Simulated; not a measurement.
# Co8F15, r2SCAN: a self-consistent calculation at fixed positions

Program: an electronic-structure code (development build), plane waves with its own PAW datasets. The cell is a crystal's, with a point defect. It was generated, and needn't be a real material.

## Input

Lengths are in Å, energies in eV and positions fractional. Keys for the starting density, mixing and convergence are left out.

```yaml
crystal:
  lattice:
    - [9.195197, -0.018102, -0.008159]
    - [-0.011813, 4.561232, 3.053795]
    - [0.006289, -4.580518, 3.082279]
  atoms:
    - { symbol: Co, position: [0.998519, 0.005205, 0.01302] }
    - { symbol: Co, position: [0.992348, 0.501247, 0.484908] }
    - { symbol: Co, position: [0.496064, 0.002691, 0.005607] }
    - { symbol: Co, position: [0.501209, 0.509472, 0.497177] }
    - { symbol: Co, position: [0.258126, 0.492273, 0.00226] }
    - { symbol: Co, position: [0.246197, 0.003605, 0.505213] }
    - { symbol: Co, position: [0.749911, 0.50051, 0.99129] }
    - { symbol: Co, position: [0.754246, 0.996262, 0.500237] }
    - { symbol: F, position: [0.153399, 0.656032, 0.342318] }
    - { symbol: F, position: [0.157483, 0.155252, 0.850557] }
    - { symbol: F, position: [0.659064, 0.668309, 0.341921] }
    - { symbol: F, position: [0.656287, 0.131661, 0.837023] }
    - { symbol: F, position: [0.094377, 0.157875, 0.340612] }
    - { symbol: F, position: [0.097622, 0.659096, 0.868096] }
    - { symbol: F, position: [0.5917, 0.161183, 0.367041] }
    - { symbol: F, position: [0.59965, 0.650205, 0.863437] }
    - { symbol: F, position: [0.352962, 0.834407, 0.129045] }
    - { symbol: F, position: [0.359146, 0.340367, 0.665842] }
    - { symbol: F, position: [0.841684, 0.862465, 0.150845] }
    - { symbol: F, position: [0.856208, 0.341042, 0.634298] }
    - { symbol: F, position: [0.408948, 0.353234, 0.169316] }
    - { symbol: F, position: [0.39562, 0.864349, 0.679318] }
    - { symbol: F, position: [0.90352, 0.844251, 0.66489] }
kpoints:
  mp_grid: { grid: [2, 4, 4], shift: [0.5, 0.5, 0.5] }
magnetization:
  spin_polarized: false
scf:
  occupations: { method: fermi_dirac }
  lower_state_search: "off"
hamiltonian:
  pseudopotentials: { kind: paw }
  xc: r2scan
total_charge: -1
basis:
  ecutwfc: 500
```

## Result

- Free energy: -53181.9178 eV per cell, -2312.2573 eV per atom (its zero depends on the PAW datasets)
- Energy extrapolated to zero smearing: -53181.5282 eV per cell
- Valence electrons: 242
- k-points at the start of the run: 16
- Spin: not polarised

Electrons near each atom are the smooth valence density's integral over a sphere (radii in Å: Co 1.39, F 0.96). The spheres may overlap, only waves up to 11 Å⁻¹ are summed, and the values aren't ionic charges.

| Atom | Electrons |
|---|---|
| Co 1 | 16.89 |
| Co 2 | 16.79 |
| Co 3 | 17.09 |
| Co 4 | 16.86 |
| Co 5 | 17.01 |
| Co 6 | 16.80 |
| Co 7 | 16.71 |
| Co 8 | 17.09 |
| F 9 | 6.76 |
| F 10 | 6.76 |
| F 11 | 6.77 |
| F 12 | 6.76 |
| F 13 | 6.77 |
| F 14 | 6.74 |
| F 15 | 6.75 |
| F 16 | 6.77 |
| F 17 | 6.78 |
| F 18 | 6.76 |
| F 19 | 6.77 |
| F 20 | 6.77 |
| F 21 | 6.79 |
| F 22 | 6.77 |
| F 23 | 6.76 |

Long-wave Fourier components of the smooth valence density, as its integral over the cell times exp(-iG·r), in electrons:

| h k l | d, Å | Re | Im |
|---|---|---|---|
| 1 0 0 | 9.195 | -5.87 | -2.84 |
| 0 0 1 | 5.109 | -1.30 | 3.22 |
| 0 1 0 | 5.080 | 5.26 | 4.90 |
| 2 0 0 | 4.598 | -1.18 | -1.16 |
| 0 1 -1 | 4.571 | -1.97 | 5.03 |
| 1 0 1 | 4.468 | -7.07 | -3.64 |
| 1 0 -1 | 4.465 | -2.14 | -6.18 |
| 1 -1 0 | 4.454 | 8.57 | -1.42 |
| 1 1 0 | 4.440 | -0.54 | 5.01 |
| 1 -1 1 | 4.099 | 5.47 | -4.51 |
| 1 1 -1 | 4.087 | -5.57 | 3.64 |
| 2 0 1 | 3.419 | -7.60 | -4.93 |
| 2 0 -1 | 3.417 | 4.18 | 0.73 |
| 2 -1 0 | 3.415 | 2.30 | 1.99 |

This state isn't known to be the ground state.
